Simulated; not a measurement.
# Sn2F4N4H8, PBE: a self-consistent calculation at fixed positions

Program: an electronic-structure code (development build), plane waves with its own PAW datasets. The cell is a slab in vacuum. It was generated, and needn't be a real material.

## Input

Lengths are in Å, energies in eV and positions fractional. Keys for the starting density, mixing and convergence are left out.

```yaml
crystal:
  lattice:
    - [3.392946, 0.0, 0.0]
    - [-1.595057, 5.394279, 0.0]
    - [0.0, 0.0, 18.065642]
  atoms:
    - { symbol: Sn, position: [0.02705, 0.031839, 0.030267] }
    - { symbol: Sn, position: [0.215316, 0.325658, 0.301673] }
    - { symbol: F, position: [0.0463, 0.015638, 0.233839] }
    - { symbol: F, position: [0.229986, 0.300535, 0.505176] }
    - { symbol: F, position: [0.187548, 0.338037, 0.097298] }
    - { symbol: F, position: [0.374069, 0.629014, 0.366995] }
    - { symbol: "N", position: [0.771474, 0.469997, 0.239299] }
    - { symbol: "N", position: [0.964044, 0.761207, 0.510686] }
    - { symbol: "N", position: [0.45407, 0.883907, 0.093052] }
    - { symbol: "N", position: [0.652194, 0.175681, 0.363376] }
    - { symbol: H, position: [0.739387, 0.416147, 0.18365] }
    - { symbol: H, position: [0.934213, 0.703859, 0.454455] }
    - { symbol: H, position: [0.498704, 0.940658, 0.148105] }
    - { symbol: H, position: [0.684629, 0.224549, 0.419058] }
    - { symbol: H, position: [0.871534, 0.659123, 0.240938] }
    - { symbol: H, position: [0.054289, 0.949, 0.512312] }
    - { symbol: H, position: [0.36529, 0.696014, 0.091069] }
    - { symbol: H, position: [0.548873, 0.98641, 0.361884] }
kpoints:
  mp_grid: { grid: [6, 4, 1], shift: [0.5, 0.5, 0.0] }
magnetization:
  spin_polarized: false
scf:
  occupations: { method: fermi_dirac }
  lower_state_search: "off"
hamiltonian:
  pseudopotentials: { kind: paw }
  xc: pbe
basis:
  ecutwfc: 420
```

## Result

- Free energy: -16944.3269 eV per cell, -941.3515 eV per atom (its zero depends on the PAW datasets)
- Energy extrapolated to zero smearing: -16944.2209 eV per cell
- Valence electrons: 84
- k-points at the start of the run: 12
- Spin: not polarised

Electrons near each atom are the smooth valence density's integral over a sphere (radii in Å: Sn 1.40, F 0.96, N 1.02, H 0.66). The spheres may overlap, only waves up to 11 Å⁻¹ are summed, and the values aren't ionic charges.

| Atom | Electrons |
|---|---|
| Sn 1 | 12.30 |
| Sn 2 | 12.51 |
| F 3 | 6.69 |
| F 4 | 6.47 |
| F 5 | 6.69 |
| F 6 | 6.70 |
| N 7 | 5.30 |
| N 8 | 4.81 |
| N 9 | 5.31 |
| N 10 | 5.30 |
| H 11 | 0.90 |
| H 12 | 0.87 |
| H 13 | 0.89 |
| H 14 | 0.90 |
| H 15 | 0.94 |
| H 16 | 0.96 |
| H 17 | 0.96 |
| H 18 | 0.94 |

Long-wave Fourier components of the smooth valence density, as its integral over the cell times exp(-iG·r), in electrons:

| h k l | d, Å | Re | Im |
|---|---|---|---|
| 0 0 1 | 18.066 | -1.50 | -47.1 |
| 0 0 2 | 9.033 | 5.19 | 0.00 |
| 0 0 3 | 6.022 | 9.84 | -6.24 |
| 0 1 0 | 5.394 | 4.49 | -16.0 |
| 0 1 1 | 5.169 | 3.53 | 3.03 |
| 0 1 -1 | 5.169 | 26.7 | -2.17 |
| 0 1 2 | 4.631 | 13.6 | -4.27 |
| 0 1 -2 | 4.631 | 8.56 | 13.5 |
| 0 0 4 | 4.516 | 12.0 | -23.7 |
| 0 1 3 | 4.018 | 7.17 | -11.0 |
| 0 1 -3 | 4.018 | 0.39 | -0.81 |
| 0 0 5 | 3.613 | -13.9 | -6.32 |
| 0 1 4 | 3.463 | -1.64 | -5.82 |
| 0 1 -4 | 3.463 | 16.6 | -4.07 |

This state isn't known to be the ground state.
